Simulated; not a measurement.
# Pd6Cm2, LDA with spin-orbit coupling: a self-consistent calculation at fixed positions

Program: an electronic-structure code (development build), plane waves with its own PAW datasets. The cell matches entry 1524326 of the Crystallography Open Database, at 0.987 times its volume per atom.

## Input

Lengths are in Å, energies in eV and positions fractional. Keys for the starting density, mixing and convergence are left out.

```yaml
crystal:
  lattice:
    - [8.258886, 0.0, 0.0]
    - [0.0, 4.129443, 0.0]
    - [0.0, 0.0, 4.129443]
  atoms:
    - { symbol: Pd, position: [0.0, 0.5, 0.5], spin: 1, spin_axis: [0.0, 0.0, 1.0] }
    - { symbol: Pd, position: [0.5, 0.5, 0.5], spin: -1, spin_axis: [0.0, 0.0, 1.0] }
    - { symbol: Pd, position: [0.25, 0.0, 0.5], spin: 1, spin_axis: [0.0, 0.0, 1.0] }
    - { symbol: Pd, position: [0.75, 0.0, 0.5], spin: -1, spin_axis: [0.0, 0.0, 1.0] }
    - { symbol: Pd, position: [0.25, 0.5, 0.0], spin: 1, spin_axis: [0.0, 0.0, 1.0] }
    - { symbol: Pd, position: [0.75, 0.5, 0.0], spin: -1, spin_axis: [0.0, 0.0, 1.0] }
    - { symbol: Cm, position: [0.0, 0.0, 0.0], spin: 7, spin_axis: [0.0, 0.0, 1.0] }
    - { symbol: Cm, position: [0.5, 0.0, 0.0], spin: -7, spin_axis: [0.0, 0.0, 1.0] }
kpoints:
  mp_grid: { grid: [2, 4, 4], shift: [0.5, 0.5, 0.5] }
magnetization:
  noncollinear: true
  spin_orbit: true
scf:
  occupations: { method: fermi_dirac }
hamiltonian:
  pseudopotentials: { kind: paw_fr }
  xc: lda
basis:
  ecutwfc: 420
```

## Result

- Free energy: -72863.2582 eV per cell, -9107.9073 eV per atom (its zero depends on the PAW datasets)
- Energy extrapolated to zero smearing: -72863.1238 eV per cell
- Valence electrons: 144
- k-points at the start of the run: 4
- Spin: spinor wavefunctions
- Total spin moment of the cell: about (0.0, 0.0, 0.0) μB

Electrons near each atom are the smooth valence density's integral over a sphere (radii in Å: Pd 1.40, Cm 1.40). The spheres may overlap, only waves up to 11 Å⁻¹ are summed, and the values aren't ionic charges. The spin moments are the program's own, under a smooth weight round each atom that overlaps its neighbours', so an atom can show some of a neighbour's spin and they needn't add up to the total.

| Atom | Electrons | Spin moment (x, y, z), μB |
|---|---|---|
| Pd 1 | 17.32 | 0.00, 0.00, 0.05 |
| Pd 2 | 17.32 | 0.00, 0.00, -0.05 |
| Pd 3 | 17.32 | 0.00, 0.00, 0.00 |
| Pd 4 | 17.32 | 0.00, 0.00, 0.00 |
| Pd 5 | 17.32 | 0.00, 0.00, 0.00 |
| Pd 6 | 17.32 | 0.00, 0.00, 0.00 |
| Cm 7 | 15.51 | 0.00, 0.00, 5.63 |
| Cm 8 | 15.51 | 0.00, 0.00, -5.63 |

Long-wave Fourier components of the smooth valence density, as its integral over the cell times exp(-iG·r), in electrons:

| h k l | d, Å | Re | Im |
|---|---|---|---|
| 0 0 1 | 4.129 | -3.46 | 0.00 |
| 0 1 0 | 4.129 | -3.46 | 0.00 |
| 2 0 0 | 4.129 | -3.46 | 0.00 |
| 0 1 1 | 2.920 | -4.19 | 0.00 |
| 0 1 -1 | 2.920 | -4.19 | 0.00 |
| 2 0 1 | 2.920 | -4.19 | 0.00 |
| 2 0 -1 | 2.920 | -4.19 | 0.00 |
| 2 1 0 | 2.920 | -4.19 | 0.00 |
| 2 -1 0 | 2.920 | -4.19 | 0.00 |
| 2 1 1 | 2.384 | 70.2 | 0.00 |
| 2 1 -1 | 2.384 | 70.2 | 0.00 |
| 2 -1 1 | 2.384 | 70.2 | 0.00 |
| 2 -1 -1 | 2.384 | 70.2 | 0.00 |
| 0 0 2 | 2.065 | 57.8 | 0.00 |

This state isn't known to be the ground state. An open f shell has many self-consistent states, and a run often ends in a higher one.
